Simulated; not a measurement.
# As4Cd4Ca2, revPBE: a self-consistent calculation at fixed positions

Program: an electronic-structure code (development build), plane waves with its own PAW datasets. The cell is strained, with displaced atoms. It was generated, and needn't be a real material.

## Input

Lengths are in Å, energies in eV and positions fractional. Keys for the starting density, mixing and convergence are left out.

```yaml
crystal:
  lattice:
    - [6.621126, 4.013865, 0.344184]
    - [-2.039359, 3.72343, 0.052872]
    - [0.238304, 0.237469, 7.409284]
  atoms:
    - { symbol: As, position: [0.162226, 0.475729, 0.240625] }
    - { symbol: As, position: [0.686907, 0.074603, 0.199131] }
    - { symbol: As, position: [0.324639, 0.056296, 0.688393] }
    - { symbol: As, position: [0.871382, 0.574091, 0.757225] }
    - { symbol: Cd, position: [0.184651, 0.479052, 0.627948] }
    - { symbol: Cd, position: [0.691622, 0.994379, 0.615022] }
    - { symbol: Cd, position: [0.334238, 0.000865, 0.402194] }
    - { symbol: Cd, position: [0.870941, 0.567606, 0.347508] }
    - { symbol: Ca, position: [0.043614, 0.023937, 0.994856] }
    - { symbol: Ca, position: [0.51025, 0.422858, 0.040377] }
kpoints:
  mp_grid: { grid: [3, 4, 3], shift: [0.5, 0.5, 0.5] }
magnetization:
  spin_polarized: false
scf:
  occupations: { method: fermi_dirac, width: 0.0213 }
  lower_state_search: "off"
hamiltonian:
  pseudopotentials: { kind: paw }
  xc: revpbe
basis:
  ecutwfc: 420
```

## Result

- Free energy: -56122.3377 eV per cell, -5612.2338 eV per atom (its zero depends on the PAW datasets)
- Energy extrapolated to zero smearing: -56122.3377 eV per cell
- Valence electrons: 160
- k-points at the start of the run: 18
- Spin: not polarised

Electrons near each atom are the smooth valence density's integral over a sphere (radii in Å: As 1.40, Cd 1.40, Ca 1.40). The spheres may overlap, only waves up to 11 Å⁻¹ are summed, and the values aren't ionic charges.

| Atom | Electrons |
|---|---|
| As 1 | 14.30 |
| As 2 | 14.19 |
| As 3 | 14.92 |
| As 4 | 14.13 |
| Cd 5 | 19.22 |
| Cd 6 | 18.71 |
| Cd 7 | 19.10 |
| Cd 8 | 18.84 |
| Ca 9 | 8.43 |
| Ca 10 | 8.59 |

Long-wave Fourier components of the smooth valence density, as its integral over the cell times exp(-iG·r), in electrons:

| h k l | d, Å | Re | Im |
|---|---|---|---|
| 1 0 0 | 7.713 | 9.19 | -5.41 |
| 0 0 1 | 7.386 | -34.6 | -2.49 |
| 1 0 1 | 5.584 | 5.94 | 10.3 |
| 1 0 -1 | 5.116 | -2.64 | 10.2 |
| 0 1 0 | 4.240 | 1.70 | -5.50 |
| 2 0 0 | 3.857 | -39.0 | 5.20 |
| 1 1 0 | 3.784 | -49.8 | 16.9 |
| 0 1 1 | 3.712 | -9.25 | -1.65 |
| 0 0 2 | 3.693 | -26.7 | -19.6 |
| 1 -1 0 | 3.651 | -27.3 | -7.07 |
| 0 1 -1 | 3.644 | -3.75 | -11.2 |
| 2 0 1 | 3.548 | 29.5 | -19.6 |
| 1 1 1 | 3.456 | 37.6 | -5.33 |
| 1 0 2 | 3.450 | -12.8 | 4.74 |

This state isn't known to be the ground state.
